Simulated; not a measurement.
# OsKS2, a composed functional: a self-consistent calculation at fixed positions

Program: an electronic-structure code (development build), plane waves with its own PAW datasets. The cell is a known structure type with other elements put in, then strained and with its atoms displaced. It was generated, and needn't be a real material.

## Input

Lengths are in Å, energies in eV and positions fractional. Keys for the starting density, mixing and convergence are left out.

```yaml
crystal:
  lattice:
    - [1.981357, 3.442144, 0.00993]
    - [-1.992988, 3.448859, 0.005424]
    - [0.01172, -2.281571, 6.921424]
  atoms:
    - { symbol: Os, position: [0.52933, 0.497049, 0.493515] }
    - { symbol: K, position: [0.009892, 0.030411, 0.012178] }
    - { symbol: S, position: [0.172443, 0.156406, 0.697883] }
    - { symbol: S, position: [0.80753, 0.692071, 0.298062] }
kpoints:
  mp_grid: { grid: [5, 5, 3], shift: [0.0, 0.0, 0.5] }
magnetization:
  spin_polarized: false
scf:
  occupations: { method: fermi_dirac }
  lower_state_search: "off"
hamiltonian:
  pseudopotentials: { kind: paw }
  xc: { exchange: rpbe, correlation: pbe }
basis:
  ecutwfc: 420
```

## Result

- Free energy: -14750.8066 eV per cell, -3687.7017 eV per atom (its zero depends on the PAW datasets)
- Energy extrapolated to zero smearing: -14750.7397 eV per cell
- Valence electrons: 37
- k-points at the start of the run: 38
- Spin: not polarised

Electrons near each atom are the smooth valence density's integral over a sphere (radii in Å: Os 1.40, K 1.40, S 1.32). The spheres may overlap, only waves up to 11 Å⁻¹ are summed, and the values aren't ionic charges.

| Atom | Electrons |
|---|---|
| Os 1 | 14.43 |
| K 2 | 7.92 |
| S 3 | 5.28 |
| S 4 | 5.28 |

Long-wave Fourier components of the smooth valence density, as its integral over the cell times exp(-iG·r), in electrons:

| h k l | d, Å | Re | Im |
|---|---|---|---|
| 0 0 1 | 6.926 | -9.68 | -1.21 |
| 0 0 2 | 3.463 | 10.5 | -0.17 |
| 0 1 0 | 3.401 | -3.98 | -0.93 |
| 1 1 -1 | 3.397 | -5.56 | 0.40 |
| 1 0 0 | 3.394 | -1.75 | 1.68 |
| 1 1 0 | 3.275 | 10.5 | -5.72 |
| 0 1 -1 | 3.272 | 9.96 | -3.54 |
| 1 0 -1 | 3.260 | 9.04 | -2.45 |
| 0 1 1 | 2.873 | 17.1 | 1.28 |
| 1 0 1 | 2.872 | 16.9 | -1.62 |
| 1 1 -2 | 2.865 | 17.3 | -0.32 |
| 1 1 1 | 2.658 | -0.97 | 1.18 |
| 0 1 -2 | 2.653 | -1.65 | 1.22 |
| 1 0 -2 | 2.643 | -2.43 | 2.53 |

This state isn't known to be the ground state.
